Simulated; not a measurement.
# ClSi2Al2, PBEsol: a self-consistent calculation at fixed positions

Program: an electronic-structure code (development build), plane waves with its own PAW datasets. The cell is a known structure type with other elements put in, at an estimated volume. It was generated, and needn't be a real material.

## Input

Lengths are in Å, energies in eV and positions fractional. Keys for the starting density, mixing and convergence are left out.

```yaml
crystal:
  lattice:
    - [2.03925, 3.532082, 0.0]
    - [-2.03925, 3.532082, 0.0]
    - [0.0, 0.0, 7.081039]
  atoms:
    - { symbol: Cl, position: [0.0, 0.0, 0.0] }
    - { symbol: Si, position: [0.33333, 0.33334, 0.2617] }
    - { symbol: Si, position: [0.66667, 0.66666, 0.7383] }
    - { symbol: Al, position: [0.33333, 0.33334, 0.6298] }
    - { symbol: Al, position: [0.66667, 0.66666, 0.3702] }
kpoints:
  mp_grid: { grid: [5, 5, 3], shift: [0.0, 0.0, 0.5] }
magnetization:
  spin_polarized: false
scf:
  occupations: { method: fermi_dirac, width: 0.0353 }
  lower_state_search: "off"
hamiltonian:
  pseudopotentials: { kind: paw }
  xc: pbesol
basis:
  ecutwfc: 420
```

## Result

- Free energy: -3351.4625 eV per cell, -670.2925 eV per atom (its zero depends on the PAW datasets)
- Energy extrapolated to zero smearing: -3351.4581 eV per cell
- Valence electrons: 21
- k-points at the start of the run: 12
- Spin: not polarised

Electrons near each atom are the smooth valence density's integral over a sphere (radii in Å: Cl 1.28, Si 1.40, Al 1.40). The spheres may overlap, only waves up to 11 Å⁻¹ are summed, and the values aren't ionic charges.

| Atom | Electrons |
|---|---|
| Cl 1 | 6.08 |
| Si 2 | 3.21 |
| Si 3 | 3.21 |
| Al 4 | 2.19 |
| Al 5 | 2.19 |

Long-wave Fourier components of the smooth valence density, as its integral over the cell times exp(-iG·r), in electrons:

| h k l | d, Å | Re | Im |
|---|---|---|---|
| 0 0 1 | 7.081 | 2.64 | 0.00 |
| 0 0 2 | 3.541 | 1.02 | 0.00 |
| 0 1 0 | 3.532 | 1.83 | 0.00 |
| 1 0 0 | 3.532 | 1.83 | 0.00 |
| 1 1 0 | 3.532 | 1.83 | 0.00 |
| 0 1 1 | 3.161 | 3.01 | 0.00 |
| 0 1 -1 | 3.161 | 5.62 | 0.00 |
| 1 0 1 | 3.161 | 3.01 | 0.00 |
| 1 0 -1 | 3.161 | 5.62 | 0.00 |
| 1 1 1 | 3.161 | 5.62 | 0.00 |
| 1 1 -1 | 3.161 | 3.01 | 0.00 |
| 0 1 2 | 2.501 | 3.10 | 0.00 |
| 0 1 -2 | 2.501 | 2.98 | 0.00 |
| 1 0 2 | 2.501 | 3.10 | 0.00 |

This state isn't known to be the ground state.
